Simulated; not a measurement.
# Gd3NIn, r2SCAN: a self-consistent calculation at fixed positions

Program: an electronic-structure code (development build), plane waves with its own PAW datasets. The cell matches entry 1533897 of the Crystallography Open Database, at 1.047 times its volume per atom.

## Input

Lengths are in Å, energies in eV and positions fractional. Keys for the starting density, mixing and convergence are left out.

```yaml
crystal:
  lattice:
    - [4.937296, 0.0, 0.0]
    - [0.0, 4.937296, 0.0]
    - [0.0, 0.0, 4.937296]
  atoms:
    - { symbol: Gd, position: [0.5, 0.5, 0.0] }
    - { symbol: Gd, position: [0.0, 0.5, 0.5] }
    - { symbol: Gd, position: [0.5, 0.0, 0.5] }
    - { symbol: "N", position: [0.5, 0.5, 0.5] }
    - { symbol: In, position: [0.0, 0.0, 0.0] }
kpoints:
  mp_grid: { grid: [4, 4, 4], shift: [0.0, 0.0, 0.0] }
magnetization:
  spin_polarized: false
scf:
  occupations: { method: tetrahedron }
  lower_state_search: standard
hamiltonian:
  pseudopotentials: { kind: paw }
  xc: r2scan
basis:
  ecutwfc: 500
```

## Result

- Free energy: -34015.0355 eV per cell, -6803.0071 eV per atom (its zero depends on the PAW datasets)
- Valence electrons: 72
- k-points at the start of the run: 10
- Spin: not polarised

Electrons near each atom are the smooth valence density's integral over a sphere (radii in Å: Gd 1.40, N 1.02, In 1.40). The spheres may overlap, only waves up to 11 Å⁻¹ are summed, and the values aren't ionic charges.

| Atom | Electrons |
|---|---|
| Gd 1 | 15.85 |
| Gd 2 | 15.85 |
| Gd 3 | 15.85 |
| N 4 | 4.85 |
| In 5 | 11.55 |

Long-wave Fourier components of the smooth valence density, as its integral over the cell times exp(-iG·r), in electrons:

| h k l | d, Å | Re | Im |
|---|---|---|---|
| 0 0 1 | 4.937 | -8.19 | 0.00 |
| 0 1 0 | 4.937 | -8.19 | 0.00 |
| 1 0 0 | 4.937 | -8.19 | 0.00 |
| 0 1 1 | 3.491 | 0.74 | 0.00 |
| 0 1 -1 | 3.491 | 0.74 | 0.00 |
| 1 0 1 | 3.491 | 0.74 | 0.00 |
| 1 0 -1 | 3.491 | 0.74 | 0.00 |
| 1 1 0 | 3.491 | 0.74 | 0.00 |
| 1 -1 0 | 3.491 | 0.74 | 0.00 |
| 1 1 1 | 2.850 | 33.9 | 0.00 |
| 1 1 -1 | 2.850 | 33.9 | 0.00 |
| 1 -1 1 | 2.850 | 33.9 | 0.00 |
| 1 -1 -1 | 2.850 | 33.9 | 0.00 |
| 0 0 2 | 2.469 | 35.3 | 0.00 |

A later search on this cell and these settings reached a state 242 meV per atom lower, so the state above isn't the ground state.
